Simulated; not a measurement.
# GaRu, PBE: a self-consistent calculation at fixed positions

Program: an electronic-structure code (development build), plane waves with its own PAW datasets. The cell is a known structure type with other elements put in, then strained and with its atoms displaced. It was generated, and needn't be a real material.

## Input

Lengths are in Å, energies in eV and positions fractional. Keys for the starting density, mixing and convergence are left out.

```yaml
crystal:
  lattice:
    - [3.603664, 1.880051, 2.897214]
    - [-3.653338, 1.983341, 2.885461]
    - [0.064615, -4.057474, 3.02356]
  atoms:
    - { symbol: Ga, position: [0.247742, 0.205737, 0.266697] }
    - { symbol: Ru, position: [0.709038, 0.750515, 0.7913] }
kpoints:
  mp_grid: { grid: [4, 4, 4], shift: [0.5, 0.0, 0.5] }
magnetization:
  spin_polarized: false
scf:
  occupations: { method: cold, width: 0.011 }
  lower_state_search: "off"
hamiltonian:
  pseudopotentials: { kind: paw }
  xc: pbe
basis:
  ecutwfc: 420
```

## Result

- Free energy: -9653.2149 eV per cell, -4826.6075 eV per atom (its zero depends on the PAW datasets)
- Energy extrapolated to zero smearing: -9653.2148 eV per cell
- Valence electrons: 29
- k-points at the start of the run: 32
- Spin: not polarised

Electrons near each atom are the smooth valence density's integral over a sphere (radii in Å: Ga 1.40, Ru 1.40). The spheres may overlap, only waves up to 11 Å⁻¹ are summed, and the values aren't ionic charges.

| Atom | Electrons |
|---|---|
| Ga 1 | 11.38 |
| Ru 2 | 14.47 |

Long-wave Fourier components of the smooth valence density, as the integral over the cell of the density times exp(-iG·r), in electrons:

| h k l | d, Å | Re | Im |
|---|---|---|---|
| 0 1 0 | 5.055 | 3.08 | 2.59 |
| 0 0 1 | 5.052 | 2.25 | 1.82 |
| 1 0 0 | 4.979 | -3.20 | 1.73 |
| 1 0 1 | 3.648 | -21.0 | 0.91 |
| 1 -1 0 | 3.627 | 20.2 | 0.33 |
| 0 1 1 | 3.609 | -20.3 | 1.21 |
| 0 1 -1 | 3.539 | 19.6 | 6.40 |
| 1 1 0 | 3.472 | -19.7 | -5.49 |
| 1 0 -1 | 3.453 | 18.9 | 6.48 |
| 1 -1 1 | 2.983 | -3.25 | 1.25 |
| 1 1 1 | 2.933 | -1.71 | -0.73 |
| 1 -1 -1 | 2.911 | 6.07 | 0.59 |
| 1 1 -1 | 2.795 | -1.10 | -0.10 |
| 0 2 0 | 2.527 | -15.1 | -4.27 |

This state isn't known to be the ground state.
